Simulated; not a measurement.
# UNaO4, PBE: a self-consistent calculation at fixed positions

Program: an electronic-structure code (development build), plane waves with its own PAW datasets. The cell matches entry 9001846 of the Crystallography Open Database, at 1.000 times its volume per atom.

## Input

Lengths are in Å, energies in eV and positions fractional. Keys for the starting density, mixing and convergence are left out.

```yaml
crystal:
  lattice:
    - [1.977, 1.14142, 5.88667]
    - [-1.977, 1.14142, 5.88667]
    - [0.0, -2.28284, 5.88667]
  atoms:
    - { symbol: U, position: [0.0, 0.0, 0.0] }
    - { symbol: Na, position: [0.5, 0.5, 0.5] }
    - { symbol: O, position: [0.1069, 0.1069, 0.1069] }
    - { symbol: O, position: [0.8931, 0.8931, 0.8931] }
    - { symbol: O, position: [0.3488, 0.3488, 0.3488] }
    - { symbol: O, position: [0.6512, 0.6512, 0.6512] }
kpoints:
  mp_grid: { grid: [5, 5, 5], shift: [0.0, 0.0, 0.0] }
magnetization:
  spin_polarized: false
scf:
  occupations: { method: fermi_dirac }
  lower_state_search: "off"
hamiltonian:
  pseudopotentials: { kind: paw }
  xc: pbe
basis:
  ecutwfc: 420
```

## Result

- Free energy: -17851.3098 eV per cell, -2975.2183 eV per atom (its zero depends on the PAW datasets)
- Energy extrapolated to zero smearing: -17851.2425 eV per cell
- Valence electrons: 47
- k-points at the start of the run: 19
- Spin: not polarised

Electrons near each atom are the smooth valence density's integral over a sphere (radii in Å: U 1.40, Na 1.40, O 0.95). The spheres may overlap, only waves up to 11 Å⁻¹ are summed, and the values aren't ionic charges.

| Atom | Electrons |
|---|---|
| U 1 | 11.71 |
| Na 2 | 8.27 |
| O 3 | 5.73 |
| O 4 | 5.73 |
| O 5 | 5.63 |
| O 6 | 5.63 |

Long-wave Fourier components of the smooth valence density, as the integral over the cell of the density times exp(-iG·r), in electrons:

| h k l | d, Å | Re | Im |
|---|---|---|---|
| 1 1 1 | 5.887 | 8.34 | 0.00 |
| 0 0 1 | 3.362 | 1.40 | 0.00 |
| 0 1 0 | 3.362 | 1.40 | 0.00 |
| 1 0 0 | 3.362 | 1.40 | 0.00 |
| 1 1 0 | 3.193 | 11.9 | 0.00 |
| 0 1 1 | 3.193 | 11.9 | 0.00 |
| 1 0 1 | 3.193 | 11.9 | 0.00 |
| 2 2 2 | 2.943 | 13.5 | 0.00 |
| 1 1 2 | 2.706 | -3.19 | 0.00 |
| 1 2 1 | 2.706 | -3.19 | 0.00 |
| 2 1 1 | 2.706 | -3.19 | 0.00 |
| 2 2 1 | 2.458 | -10.2 | 0.00 |
| 1 2 2 | 2.458 | -10.2 | 0.00 |
| 2 1 2 | 2.458 | -10.2 | 0.00 |

This state isn't known to be the ground state.
